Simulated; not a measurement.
# Ge8Pt8, PBE: a self-consistent calculation at fixed positions

Program: an electronic-structure code (development build), plane waves with its own PAW datasets. The cell is a known structure type with other elements put in, at an estimated volume. It was generated, and needn't be a real material.

## Input

Lengths are in Å, energies in eV and positions fractional. Keys for the starting density, mixing and convergence are left out.

```yaml
crystal:
  lattice:
    - [0.0, 6.262622, 0.0]
    - [5.814444, -3.131311, 0.0]
    - [-0.666679, 3.131311, -9.325166]
  atoms:
    - { symbol: Ge, position: [0.35321, 0.93379, 0.81219] }
    - { symbol: Ge, position: [0.23161, 0.56621, 0.68781] }
    - { symbol: Ge, position: [0.64679, 0.06621, 0.18781] }
    - { symbol: Ge, position: [0.76839, 0.43379, 0.31219] }
    - { symbol: Ge, position: [0.13678, 0.83853, 0.64345] }
    - { symbol: Ge, position: [0.9417, 0.66147, 0.85655] }
    - { symbol: Ge, position: [0.86322, 0.16147, 0.35655] }
    - { symbol: Ge, position: [0.0583, 0.33853, 0.14345] }
    - { symbol: Pt, position: [0.68847, 0.34197, 0.64117] }
    - { symbol: Pt, position: [0.98767, 0.15803, 0.85883] }
    - { symbol: Pt, position: [0.31153, 0.65803, 0.35883] }
    - { symbol: Pt, position: [0.01233, 0.84197, 0.14117] }
    - { symbol: Pt, position: [0.46282, 0.69074, 0.95332] }
    - { symbol: Pt, position: [0.7254, 0.80926, 0.54668] }
    - { symbol: Pt, position: [0.53718, 0.30926, 0.04668] }
    - { symbol: Pt, position: [0.2746, 0.19074, 0.45332] }
kpoints:
  mp_grid: { grid: [4, 3, 2], shift: [0.5, 0.0, 0.5] }
magnetization:
  spin_polarized: false
scf:
  occupations: { method: gaussian, width: 0.0888 }
  lower_state_search: "off"
hamiltonian:
  pseudopotentials: { kind: paw }
  xc: pbe
basis:
  ecutwfc: 420
```

## Result

- Free energy: -134528.2700 eV per cell, -8408.0169 eV per atom (its zero depends on the PAW datasets)
- Energy extrapolated to zero smearing: -134528.2464 eV per cell
- Valence electrons: 256
- k-points at the start of the run: 12
- Spin: not polarised

Electrons near each atom are the smooth valence density's integral over a sphere (radii in Å: Ge 1.40, Pt 1.40). The spheres may overlap, only waves up to 11 Å⁻¹ are summed, and the values aren't ionic charges.

| Atom | Electrons |
|---|---|
| Ge 1 | 13.11 |
| Ge 2 | 13.11 |
| Ge 3 | 13.11 |
| Ge 4 | 13.11 |
| Ge 5 | 13.15 |
| Ge 6 | 13.15 |
| Ge 7 | 13.15 |
| Ge 8 | 13.15 |
| Pt 9 | 16.58 |
| Pt 10 | 16.58 |
| Pt 11 | 16.58 |
| Pt 12 | 16.58 |
| Pt 13 | 16.59 |
| Pt 14 | 16.59 |
| Pt 15 | 16.59 |
| Pt 16 | 16.59 |

Long-wave Fourier components of the smooth valence density, as its integral over the cell times exp(-iG·r), in electrons:

| h k l | d, Å | Re | Im |
|---|---|---|---|
| 1 0 0 | 5.334 | 11.2 | 0.00 |
| 1 -1 1 | 5.334 | 11.2 | 0.00 |
| 1 0 1 | 5.237 | 17.5 | 0.00 |
| 1 -1 0 | 5.237 | -17.5 | 0.00 |
| 0 1 -1 | 5.090 | 27.8 | 0.00 |
| 0 1 1 | 4.774 | -25.8 | 0.00 |
| 0 0 2 | 4.663 | -7.39 | 0.00 |
| 1 0 -1 | 4.195 | -16.8 | 0.00 |
| 1 -1 2 | 4.195 | 16.8 | 0.00 |
| 1 0 2 | 4.056 | -15.5 | 0.00 |
| 1 -1 -1 | 4.056 | -15.5 | 0.00 |
| 1 1 0 | 3.274 | 33.0 | 0.00 |
| 1 -2 1 | 3.274 | -33.0 | 0.00 |
| 1 1 1 | 3.207 | 12.5 | 0.00 |

This state isn't known to be the ground state.
